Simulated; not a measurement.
# Pb2Mn2O6, r2SCAN +U: a self-consistent calculation at fixed positions

Program: an electronic-structure code (development build), plane waves with its own PAW datasets. The cell is a known structure type with other elements put in, at an estimated volume. It was generated, and needn't be a real material.

## Input

Lengths are in Å, energies in eV and positions fractional. Keys for the starting density, mixing and convergence are left out.

```yaml
crystal:
  lattice:
    - [3.9357548, 0.0, 0.0]
    - [0.0, 7.8715096, 0.0]
    - [0.0, 0.0, 4.20628188]
  atoms:
    - { symbol: Pb, position: [0.0, 0.0, 0.0] }
    - { symbol: Pb, position: [0.0, 0.5, 0.0] }
    - { symbol: Mn, position: [0.5, 0.25, 0.541] }
    - { symbol: Mn, position: [0.5, 0.75, 0.541] }
    - { symbol: O, position: [0.5, 0.25, 0.1148] }
    - { symbol: O, position: [0.5, 0.75, 0.1148] }
    - { symbol: O, position: [0.5, 0.0, 0.6208] }
    - { symbol: O, position: [0.5, 0.5, 0.6208] }
    - { symbol: O, position: [0.0, 0.25, 0.6208] }
    - { symbol: O, position: [0.0, 0.75, 0.6208] }
kpoints:
  mp_grid: { grid: [5, 3, 4], shift: [0.0, 0.5, 0.5] }
magnetization:
  spin_polarized: true
scf:
  occupations: { method: gaussian, width: 0.0126 }
hamiltonian:
  pseudopotentials: { kind: paw }
  xc: r2scan
  hubbard:
    projectors: all-electron-ortho-atomic
    sites: [{ species: Mn, l: d, u_eff: 1.68 }]
basis:
  ecutwfc: 500
```

## Result

- Free energy: -35059.2242 eV per cell, -3505.9224 eV per atom (its zero depends on the PAW datasets)
- Energy extrapolated to zero smearing: -35059.2242 eV per cell
- Valence electrons: 94
- k-points at the start of the run: 12
- Spin: collinear
- Total spin moment of the cell: about 6.0 μB

Electrons near each atom are the smooth valence density's integral over a sphere (radii in Å: Pb 1.40, Mn 1.40, O 0.95). The spheres may overlap, only waves up to 11 Å⁻¹ are summed, and the values aren't ionic charges. The spin moments are the program's own, from other spheres that don't overlap.

| Atom | Electrons | Spin moment, μB |
|---|---|---|
| Pb 1 | 11.78 | -0.01 |
| Pb 2 | 11.78 | -0.01 |
| Mn 3 | 15.00 | 2.81 |
| Mn 4 | 15.00 | 2.81 |
| O 5 | 5.64 | -0.09 |
| O 6 | 5.64 | -0.09 |
| O 7 | 5.65 | -0.12 |
| O 8 | 5.65 | -0.12 |
| O 9 | 5.65 | -0.13 |
| O 10 | 5.65 | -0.13 |

Long-wave Fourier components of the smooth valence density, as the integral over the cell of the density times exp(-iG·r), in electrons:

| h k l | d, Å | Re | Im |
|---|---|---|---|
| 0 0 1 | 4.206 | -10.9 | 13.4 |
| 0 2 0 | 3.936 | -14.7 | 0.00 |
| 1 0 0 | 3.936 | -14.7 | 0.00 |
| 0 2 1 | 2.874 | 26.8 | 0.76 |
| 0 2 -1 | 2.874 | 26.8 | -0.76 |
| 1 0 1 | 2.874 | 26.8 | 0.76 |
| 1 0 -1 | 2.874 | 26.8 | -0.76 |
| 1 2 0 | 2.783 | 24.5 | 0.00 |
| 1 -2 0 | 2.783 | 24.5 | 0.00 |
| 1 2 1 | 2.321 | 10.4 | -10.6 |
| 1 2 -1 | 2.321 | 10.4 | 10.6 |
| 1 -2 1 | 2.321 | 10.4 | -10.6 |
| 1 -2 -1 | 2.321 | 10.4 | 10.6 |
| 0 0 2 | 2.103 | 24.5 | -27.2 |

This state isn't known to be the ground state.
